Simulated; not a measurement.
# F12Sb2Ba, r2SCAN: a self-consistent calculation at fixed positions

Program: an electronic-structure code (development build), plane waves with its own PAW datasets. The cell is disordered. It was generated, and needn't be a real material.

## Input

Lengths are in Å, energies in eV and positions fractional. Keys for the starting density, mixing and convergence are left out.

```yaml
crystal:
  lattice:
    - [5.859959, -0.046336, -0.317627]
    - [-0.969773, 5.511996, -0.53365]
    - [0.000402, -0.318611, 5.624385]
  atoms:
    - { symbol: F, position: [0.916572, 0.298429, 0.877957] }
    - { symbol: Sb, position: [0.488885, 0.184054, 0.897683] }
    - { symbol: Sb, position: [0.83606, 0.039972, 0.2027] }
    - { symbol: F, position: [0.156991, 0.265245, 0.061497] }
    - { symbol: F, position: [0.811687, 0.463446, 0.13471] }
    - { symbol: F, position: [0.596468, 0.625344, 0.958463] }
    - { symbol: F, position: [0.174783, 0.383254, 0.364437] }
    - { symbol: F, position: [0.018364, 0.240239, 0.583462] }
    - { symbol: F, position: [0.71445, 0.121549, 0.581646] }
    - { symbol: F, position: [0.247071, 0.035466, 0.265792] }
    - { symbol: F, position: [0.437011, 0.841776, 0.104385] }
    - { symbol: F, position: [0.293336, 0.530359, 0.955161] }
    - { symbol: F, position: [0.197268, 0.668475, 0.223003] }
    - { symbol: Ba, position: [0.982687, 0.746676, 0.670583] }
    - { symbol: F, position: [0.320249, 0.418133, 0.649848] }
kpoints:
  mp_grid: { grid: [3, 4, 3], shift: [0.0, 0.5, 0.5] }
magnetization:
  spin_polarized: false
scf:
  occupations: { method: fermi_dirac }
  lower_state_search: "off"
hamiltonian:
  pseudopotentials: { kind: paw }
  xc: r2scan
basis:
  ecutwfc: 500
```

## Result

- Free energy: -28647.0632 eV per cell, -1909.8042 eV per atom (its zero depends on the PAW datasets)
- Energy extrapolated to zero smearing: -28646.9479 eV per cell
- Valence electrons: 124
- k-points at the start of the run: 18
- Spin: not polarised

Electrons near each atom are the smooth valence density's integral over a sphere (radii in Å: F 0.96, Sb 1.40, Ba 1.40). The spheres may overlap, only waves up to 11 Å⁻¹ are summed, and the values aren't ionic charges.

| Atom | Electrons |
|---|---|
| F 1 | 6.74 |
| Sb 2 | 12.72 |
| Sb 3 | 12.73 |
| F 4 | 6.79 |
| F 5 | 6.68 |
| F 6 | 6.74 |
| F 7 | 6.65 |
| F 8 | 6.73 |
| F 9 | 6.75 |
| F 10 | 6.68 |
| F 11 | 6.72 |
| F 12 | 6.71 |
| F 13 | 6.63 |
| Ba 14 | 7.28 |
| F 15 | 6.67 |

Long-wave Fourier components of the smooth valence density, as the integral over the cell of the density times exp(-iG·r), in electrons:

| h k l | d, Å | Re | Im |
|---|---|---|---|
| 1 0 0 | 5.759 | 6.97 | -9.55 |
| 0 0 1 | 5.551 | 23.9 | -7.87 |
| 0 1 0 | 5.462 | -2.01 | -24.5 |
| 1 -1 0 | 4.390 | -4.07 | 22.5 |
| 0 1 -1 | 4.254 | -15.4 | 12.5 |
| 1 0 -1 | 4.171 | -10.1 | 9.65 |
| 1 0 1 | 3.842 | -21.2 | -7.54 |
| 1 1 0 | 3.641 | -0.93 | 5.30 |
| 0 1 1 | 3.611 | 3.87 | -7.28 |
| 1 -1 1 | 3.563 | 3.36 | 0.22 |
| 1 -1 -1 | 3.335 | -7.58 | -6.16 |
| 1 1 -1 | 3.296 | 9.85 | -9.28 |
| 2 0 0 | 2.880 | -10.2 | 7.05 |
| 1 1 1 | 2.843 | -10.6 | -12.1 |

This state isn't known to be the ground state.
